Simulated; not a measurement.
# Ta2Ga2C8, a composed functional: a self-consistent calculation at fixed positions

Program: an electronic-structure code (development build), plane waves with its own PAW datasets. The cell is disordered. It was generated, and needn't be a real material.

## Input

Lengths are in Å, energies in eV and positions fractional. Keys for the starting density, mixing and convergence are left out.

```yaml
crystal:
  lattice:
    - [6.430047, 1.468129, -0.120127]
    - [1.155656, 5.697515, -0.520069]
    - [-0.473659, -0.060928, 4.331203]
  atoms:
    - { symbol: Ta, position: [0.030957, 0.666938, 0.874057] }
    - { symbol: Ta, position: [0.391648, 0.398056, 0.382166] }
    - { symbol: Ga, position: [0.973363, 0.14102, 0.174907] }
    - { symbol: Ga, position: [0.533036, 0.680978, 0.822633] }
    - { symbol: C, position: [0.859787, 0.530304, 0.372229] }
    - { symbol: C, position: [0.634656, 0.290494, 0.925776] }
    - { symbol: C, position: [0.77367, 0.888991, 0.43188] }
    - { symbol: C, position: [0.246487, 0.142277, 0.855891] }
    - { symbol: C, position: [0.905048, 0.306864, 0.713903] }
    - { symbol: C, position: [0.521425, 0.973697, 0.14848] }
    - { symbol: C, position: [0.548012, 0.033267, 0.727403] }
    - { symbol: C, position: [0.24805, 0.878489, 0.475009] }
kpoints:
  mp_grid: { grid: [3, 4, 4], shift: [0.0, 0.5, 0.0] }
magnetization:
  spin_polarized: false
scf:
  occupations: { method: fermi_dirac }
  lower_state_search: "off"
hamiltonian:
  pseudopotentials: { kind: paw }
  xc: { exchange: b88, correlation: none }
basis:
  ecutwfc: 420
```

## Result

- Free energy: -29140.7772 eV per cell, -2428.3981 eV per atom (its zero depends on the PAW datasets)
- Energy extrapolated to zero smearing: -29140.6875 eV per cell
- Valence electrons: 84
- k-points at the start of the run: 24
- Spin: not polarised

Electrons near each atom are the smooth valence density's integral over a sphere (radii in Å: Ta 1.40, Ga 1.40, C 1.06). The spheres may overlap, only waves up to 11 Å⁻¹ are summed, and the values aren't ionic charges.

| Atom | Electrons |
|---|---|
| Ta 1 | 10.82 |
| Ta 2 | 10.86 |
| Ga 3 | 12.16 |
| Ga 4 | 12.29 |
| C 5 | 3.44 |
| C 6 | 3.50 |
| C 7 | 3.43 |
| C 8 | 3.35 |
| C 9 | 3.39 |
| C 10 | 3.56 |
| C 11 | 3.57 |
| C 12 | 3.36 |

Long-wave Fourier components of the smooth valence density, as its integral over the cell times exp(-iG·r), in electrons:

| h k l | d, Å | Re | Im |
|---|---|---|---|
| 1 0 0 | 5.990 | -1.02 | 0.72 |
| 0 1 0 | 5.302 | -2.47 | 0.23 |
| 1 1 0 | 5.123 | 3.39 | -3.23 |
| 0 0 1 | 4.309 | 6.54 | 3.63 |
| 1 0 -1 | 3.646 | 6.28 | 11.1 |
| 1 1 -1 | 3.569 | -2.50 | -0.26 |
| 0 1 -1 | 3.481 | 17.5 | 8.47 |
| 1 0 1 | 3.366 | 3.56 | -5.39 |
| 1 -1 0 | 3.356 | 5.34 | 7.27 |
| 0 1 1 | 3.222 | -11.8 | -4.67 |
| 2 1 0 | 3.221 | 7.98 | -0.90 |
| 1 1 1 | 3.080 | 5.20 | -11.3 |
| 2 0 0 | 2.995 | 21.7 | 3.95 |
| 1 2 0 | 2.893 | -0.39 | -12.6 |

This state isn't known to be the ground state.
